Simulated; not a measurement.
# CuNiTe2, a composed functional: a self-consistent calculation at fixed positions

Program: an electronic-structure code (development build), plane waves with its own PAW datasets. The cell is a known structure type with other elements put in, at an estimated volume. It was generated, and needn't be a real material.

## Input

Lengths are in Å, energies in eV and positions fractional. Keys for the starting density, mixing and convergence are left out.

```yaml
crystal:
  lattice:
    - [4.166161, 0.0, 0.0]
    - [-2.08308, 3.608002, 0.0]
    - [0.0, 0.0, 5.284267]
  atoms:
    - { symbol: Cu, position: [0.0, 0.0, 0.0] }
    - { symbol: Ni, position: [0.0, 0.0, 0.5] }
    - { symbol: Te, position: [0.33333, 0.66667, 0.2703] }
    - { symbol: Te, position: [0.66667, 0.33333, 0.7297] }
kpoints:
  mp_grid: { grid: [3, 3, 2], shift: [0, 0, 0] }
magnetization:
  spin_polarized: false
scf:
  occupations: { method: fermi_dirac }
hamiltonian:
  pseudopotentials: { kind: paw }
  xc: { exchange: pbe, correlation: pbe, exx: { coeff: 0.075 } }
basis:
  ecutwfc: 420
```

## Result

The hybrid ran on the mesh above. Its free energy and density were then corrected to a 5×5×4 mesh, by adding the change that a PBE run showed between the two meshes.

- Free energy: -26426.3882 eV per cell, -6606.5971 eV per atom (its zero depends on the PAW datasets)
- Valence electrons: 69
- k-points at the start of the run: 6
- Spin: not polarised

Electrons near each atom are the smooth valence density's integral over a sphere (radii in Å: Cu 1.40, Ni 1.38, Te 1.40). The spheres may overlap, only waves up to 11 Å⁻¹ are summed, and the values aren't ionic charges.

| Atom | Electrons |
|---|---|
| Cu 1 | 18.54 |
| Ni 2 | 17.72 |
| Te 3 | 14.09 |
| Te 4 | 14.09 |

Long-wave Fourier components of the smooth valence density, as its integral over the cell times exp(-iG·r), in electrons:

| h k l | d, Å | Re | Im |
|---|---|---|---|
| 0 0 1 | 5.284 | -2.36 | 0.00 |
| 1 -1 0 | 3.608 | 19.6 | 0.00 |
| 0 1 0 | 3.608 | 19.6 | 0.00 |
| 1 0 0 | 3.608 | 19.6 | 0.00 |
| 1 -1 1 | 2.980 | 18.1 | 0.00 |
| 1 -1 -1 | 2.980 | -13.9 | 0.00 |
| 0 1 1 | 2.980 | 18.1 | 0.00 |
| 0 1 -1 | 2.980 | -13.9 | 0.00 |
| 1 0 1 | 2.980 | -13.9 | 0.00 |
| 1 0 -1 | 2.980 | 18.1 | 0.00 |
| 0 0 2 | 2.642 | 10.4 | 0.00 |
| 0 1 2 | 2.132 | 26.4 | 0.00 |
| 0 1 -2 | 2.132 | 32.1 | 0.00 |
| 1 -1 2 | 2.132 | 26.4 | 0.00 |

This state isn't known to be the ground state.
